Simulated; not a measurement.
# OTi, HSE06: a self-consistent calculation at fixed positions

Program: an electronic-structure code (development build), plane waves with its own PAW datasets. The cell is a crystal's, with a point defect. It was generated, and needn't be a real material.

## Input

Lengths are in Å, energies in eV and positions fractional. Keys for the starting density, mixing and convergence are left out.

```yaml
crystal:
  lattice:
    - [-0.017153, 2.202704, 2.19528]
    - [2.195571, -0.001626, 2.179754]
    - [2.19299, 2.184597, 0.000954]
  atoms:
    - { symbol: O, position: [0.024979, 0.090032, 0.076861] }
    - { symbol: Ti, position: [0.503349, 0.597009, 0.417242], spin: 1.0 }
kpoints:
  mp_grid: { grid: [7, 7, 7], shift: [0, 0, 0] }
magnetization:
  spin_polarized: true
scf:
  occupations: { method: fermi_dirac }
hamiltonian:
  pseudopotentials: { kind: paw }
  xc: hse06
basis:
  ecutwfc: 420
```

## Result

- Free energy: -3067.3272 eV per cell, -1533.6636 eV per atom (its zero depends on the PAW datasets)
- Energy extrapolated to zero smearing: -3067.3148 eV per cell
- Valence electrons: 18
- k-points at the start of the run: 172
- Spin: collinear
- Total spin moment of the cell: about -0.1 μB

Electrons near each atom are the smooth valence density's integral over a sphere (radii in Å: O 0.95, Ti 1.40). The spheres may overlap, only waves up to 11 Å⁻¹ are summed, and the values aren't ionic charges. The spin moments are the program's own, from other spheres that don't overlap.

| Atom | Electrons | Spin moment, μB |
|---|---|---|
| O 1 | 5.86 | -0.01 |
| Ti 2 | 11.66 | -0.08 |

Long-wave Fourier components of the smooth valence density, as its integral over the cell times exp(-iG·r), in electrons:

| h k l | d, Å | Re | Im |
|---|---|---|---|
| 1 0 0 | 2.554 | -2.47 | -0.50 |
| 0 1 0 | 2.530 | -1.86 | 1.51 |
| 1 1 1 | 2.527 | -4.86 | -3.05 |
| 0 0 1 | 2.526 | -1.99 | -5.03 |
| 0 1 1 | 2.203 | 7.13 | -3.46 |
| 1 0 1 | 2.194 | 7.52 | 0.57 |
| 1 1 0 | 2.187 | 6.90 | -5.43 |
| 1 -1 0 | 1.562 | 4.57 | 2.61 |
| 1 0 -1 | 1.557 | 4.72 | -1.06 |
| 2 1 1 | 1.555 | 3.57 | -2.37 |
| 1 1 2 | 1.548 | 2.63 | -0.69 |
| 1 2 1 | 1.547 | 1.99 | -4.02 |
| 0 1 -1 | 1.543 | 3.33 | -3.06 |
| 1 -1 -1 | 1.334 | -1.46 | 0.83 |

This state isn't known to be the ground state. A hybrid can settle in a wrong state on a partly filled d or f shell, so these values are doubtful.
